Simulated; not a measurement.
# Ir4Th2, HSE06: a self-consistent calculation at fixed positions

Program: an electronic-structure code (development build), plane waves with its own PAW datasets. The cell matches entry 1538761 of the Crystallography Open Database, at 1.003 times its volume per atom.

## Input

Lengths are in Å, energies in eV and positions fractional. Keys for the starting density, mixing and convergence are left out.

```yaml
crystal:
  lattice:
    - [0.0, 3.82430778, 3.82430778]
    - [3.82430778, 0.0, 3.82430778]
    - [3.82430778, 3.82430778, 0.0]
  atoms:
    - { symbol: Ir, position: [0.625, 0.625, 0.625] }
    - { symbol: Ir, position: [0.125, 0.625, 0.625] }
    - { symbol: Ir, position: [0.625, 0.625, 0.125] }
    - { symbol: Ir, position: [0.625, 0.125, 0.625] }
    - { symbol: Th, position: [0.0, 0.0, 0.0] }
    - { symbol: Th, position: [0.25, 0.25, 0.25] }
kpoints:
  mp_grid: { grid: [2, 2, 2], shift: [0, 0, 0] }
magnetization:
  spin_polarized: false
scf:
  occupations: { method: cold, width: 0.0119 }
hamiltonian:
  pseudopotentials: { kind: paw }
  xc: hse06
basis:
  ecutwfc: 420
```

## Result

The hybrid ran on the mesh above. Its free energy and density were then corrected to a 4×4×4 mesh, by adding the change that a PBE run showed between the two meshes.

- Free energy: -74225.1308 eV per cell, -12370.8551 eV per atom (its zero depends on the PAW datasets)
- Valence electrons: 92
- k-points at the start of the run: 3
- Spin: not polarised

Electrons near each atom are the smooth valence density's integral over a sphere (radii in Å: Ir 1.40, Th 1.40). The spheres may overlap, only waves up to 11 Å⁻¹ are summed, and the values aren't ionic charges.

| Atom | Electrons |
|---|---|
| Ir 1 | 16.20 |
| Ir 2 | 16.20 |
| Ir 3 | 16.20 |
| Ir 4 | 16.20 |
| Th 5 | 8.64 |
| Th 6 | 8.64 |

Long-wave Fourier components of the smooth valence density, as its integral over the cell times exp(-iG·r), in electrons:

| h k l | d, Å | Re | Im |
|---|---|---|---|
| 0 1 0 | 4.416 | -11.8 | 11.8 |
| 1 0 0 | 4.416 | -11.8 | 11.8 |
| 1 1 1 | 4.416 | -11.8 | -11.8 |
| 0 0 1 | 4.416 | -11.8 | 11.8 |
| 1 -1 0 | 2.704 | 5.76 | 0.00 |
| 1 2 1 | 2.704 | 5.76 | 0.00 |
| 2 1 1 | 2.704 | 5.76 | 0.00 |
| 0 1 -1 | 2.704 | 5.76 | 0.00 |
| 1 0 -1 | 2.704 | 5.76 | 0.00 |
| 1 1 2 | 2.704 | 5.76 | 0.00 |
| 1 2 0 | 2.306 | 12.1 | 12.1 |
| 1 -1 1 | 2.306 | 12.1 | -12.1 |
| 1 -1 -1 | 2.306 | 12.1 | 12.1 |
| 2 1 0 | 2.306 | 12.1 | 12.1 |

This state isn't known to be the ground state.
